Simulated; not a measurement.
# Dy2Cl2F4H4, PBE: a self-consistent calculation at fixed positions

Program: an electronic-structure code (development build), plane waves with its own PAW datasets. The cell is a known structure type with other elements put in, then strained and with its atoms displaced. It was generated, and needn't be a real material.

## Input

Lengths are in Å, energies in eV and positions fractional. Keys for the starting density, mixing and convergence are left out.

```yaml
crystal:
  lattice:
    - [6.494919, 0.005935, -9.4e-05]
    - [0.003493, 3.817352, -0.001225]
    - [-2.14727, -0.004076, 6.600704]
  atoms:
    - { symbol: Dy, position: [0.286302, 0.243896, 0.12589] }
    - { symbol: Dy, position: [0.712363, 0.756645, 0.878952] }
    - { symbol: Cl, position: [0.246971, 0.74534, 0.41306] }
    - { symbol: Cl, position: [0.777346, 0.252347, 0.567029] }
    - { symbol: F, position: [0.114327, 0.766894, 0.909365] }
    - { symbol: F, position: [0.920003, 0.253319, 0.107288] }
    - { symbol: H, position: [0.103668, 0.748586, 0.750952] }
    - { symbol: H, position: [0.888622, 0.256851, 0.227093] }
    - { symbol: F, position: [0.529786, 0.752019, 0.145083] }
    - { symbol: F, position: [0.444298, 0.254621, 0.843532] }
    - { symbol: H, position: [0.658395, 0.763492, 0.294848] }
    - { symbol: H, position: [0.328342, 0.257424, 0.709638] }
kpoints:
  mp_grid: { grid: [3, 5, 3], shift: [0.5, 0.0, 0.5] }
magnetization:
  spin_polarized: false
scf:
  occupations: { method: fermi_dirac }
  lower_state_search: "off"
hamiltonian:
  pseudopotentials: { kind: paw }
  xc: pbe
basis:
  ecutwfc: 420
```

## Result

- Free energy: -26663.7177 eV per cell, -2221.9765 eV per atom (its zero depends on the PAW datasets)
- Energy extrapolated to zero smearing: -26662.8881 eV per cell
- Valence electrons: 86
- k-points at the start of the run: 23
- Spin: not polarised

Electrons near each atom are the smooth valence density's integral over a sphere (radii in Å: Dy 1.40, Cl 1.28, F 0.96, H 0.66). The spheres may overlap, only waves up to 11 Å⁻¹ are summed, and the values aren't ionic charges.

| Atom | Electrons |
|---|---|
| Dy 1 | 18.01 |
| Dy 2 | 17.95 |
| Cl 3 | 6.23 |
| Cl 4 | 6.18 |
| F 5 | 6.79 |
| F 6 | 6.89 |
| H 7 | 0.74 |
| H 8 | 1.18 |
| F 9 | 6.78 |
| F 10 | 6.82 |
| H 11 | 0.69 |
| H 12 | 0.91 |

Long-wave Fourier components of the smooth valence density, as its integral over the cell times exp(-iG·r), in electrons:

| h k l | d, Å | Re | Im |
|---|---|---|---|
| 0 0 1 | 6.601 | 32.4 | -1.36 |
| 1 0 0 | 6.176 | -8.34 | -2.32 |
| 1 0 -1 | 5.424 | 14.0 | -1.10 |
| 1 0 1 | 3.942 | -20.8 | -1.89 |
| 0 1 0 | 3.817 | 1.38 | 0.14 |
| 1 0 -2 | 3.377 | 18.0 | 2.39 |
| 0 1 -1 | 3.305 | 14.0 | 0.88 |
| 0 1 1 | 3.304 | -11.4 | 1.28 |
| 0 0 2 | 3.300 | 3.06 | -0.21 |
| 1 1 0 | 3.249 | -15.2 | -1.87 |
| 1 -1 0 | 3.245 | 15.4 | 1.43 |
| 2 0 -1 | 3.203 | -11.1 | -0.31 |
| 1 1 -1 | 3.124 | -9.90 | -0.69 |
| 1 -1 -1 | 3.119 | 11.2 | -1.03 |

This state isn't known to be the ground state.
